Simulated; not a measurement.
# Tb2S4Rb2, PBE: a self-consistent calculation at fixed positions

Program: an electronic-structure code (development build), plane waves with its own PAW datasets. The cell matches entry 4030797 of the Crystallography Open Database, at 1.010 times its volume per atom.

## Input

Lengths are in Å, energies in eV and positions fractional. Keys for the starting density, mixing and convergence are left out.

```yaml
crystal:
  lattice:
    - [2.04704741, -1.18186884, 15.30202059]
    - [-2.04704741, 1.18185881, 7.65101029]
    - [2.04704741, 3.54558646, 0.0]
  atoms:
    - { symbol: Tb, position: [0.0, 0.5, 0.5] }
    - { symbol: Tb, position: [0.5, 0.5, 0.0] }
    - { symbol: S, position: [0.2315, 0.2315, 0.0] }
    - { symbol: S, position: [0.7315, 0.2315, 0.5] }
    - { symbol: S, position: [0.2685, 0.7685, 0.5] }
    - { symbol: S, position: [0.7685, 0.7685, 0.0] }
    - { symbol: Rb, position: [0.0, 0.0, 0.0] }
    - { symbol: Rb, position: [0.5, 0.0, 0.5] }
kpoints:
  mp_grid: { grid: [3, 5, 5], shift: [0.5, 0.5, 0.0] }
magnetization:
  spin_polarized: true
scf:
  occupations: { method: fermi_dirac, width: 0.0438 }
hamiltonian:
  pseudopotentials: { kind: paw }
  xc: pbe
basis:
  ecutwfc: 420
```

## Result

- Free energy: -30045.1814 eV per cell, -3755.6477 eV per atom (its zero depends on the PAW datasets)
- Energy extrapolated to zero smearing: -30045.1785 eV per cell
- Valence electrons: 80
- k-points at the start of the run: 38 (the crystal's symmetry wasn't imposed)
- Spin: collinear
- Total spin moment of the cell: about 0.0 μB

Electrons near each atom are the smooth valence density's integral over a sphere (radii in Å: Tb 1.40, S 1.32, Rb 1.40). The spheres may overlap, only waves up to 11 Å⁻¹ are summed, and the values aren't ionic charges. The spin moments are the program's own, from other spheres that don't overlap.

| Atom | Electrons | Spin moment, μB |
|---|---|---|
| Tb 1 | 16.67 | -5.86 |
| Tb 2 | 16.67 | 5.86 |
| S 3 | 5.37 | -0.01 |
| S 4 | 5.37 | 0.01 |
| S 5 | 5.37 | 0.01 |
| S 6 | 5.37 | -0.01 |
| Rb 7 | 7.48 | 0.00 |
| Rb 8 | 7.48 | 0.00 |

Long-wave Fourier components of the smooth valence density, as its integral over the cell times exp(-iG·r), in electrons:

| h k l | d, Å | Re | Im |
|---|---|---|---|
| 2 1 0 | 7.651 | -26.3 | 0.00 |
| 4 2 0 | 3.825 | 26.1 | 0.00 |
| 1 0 1 | 3.504 | -13.9 | 0.00 |
| 0 1 0 | 3.504 | -13.9 | 0.00 |
| 1 0 -1 | 3.504 | -13.9 | 0.00 |
| 2 0 0 | 3.388 | 22.0 | 0.00 |
| 1 1 -1 | 3.388 | 22.0 | 0.00 |
| 1 1 1 | 3.388 | 22.0 | 0.00 |
| 3 1 1 | 3.016 | 41.3 | 0.00 |
| 2 2 0 | 3.016 | 41.3 | 0.00 |
| 3 1 -1 | 3.016 | 41.3 | 0.00 |
| 4 1 0 | 2.806 | -9.04 | 0.00 |
| 3 2 -1 | 2.806 | -9.04 | 0.00 |
| 3 2 1 | 2.806 | -9.04 | 0.00 |

This state isn't known to be the ground state. An open f shell has many self-consistent states, and a run often ends in a higher one.
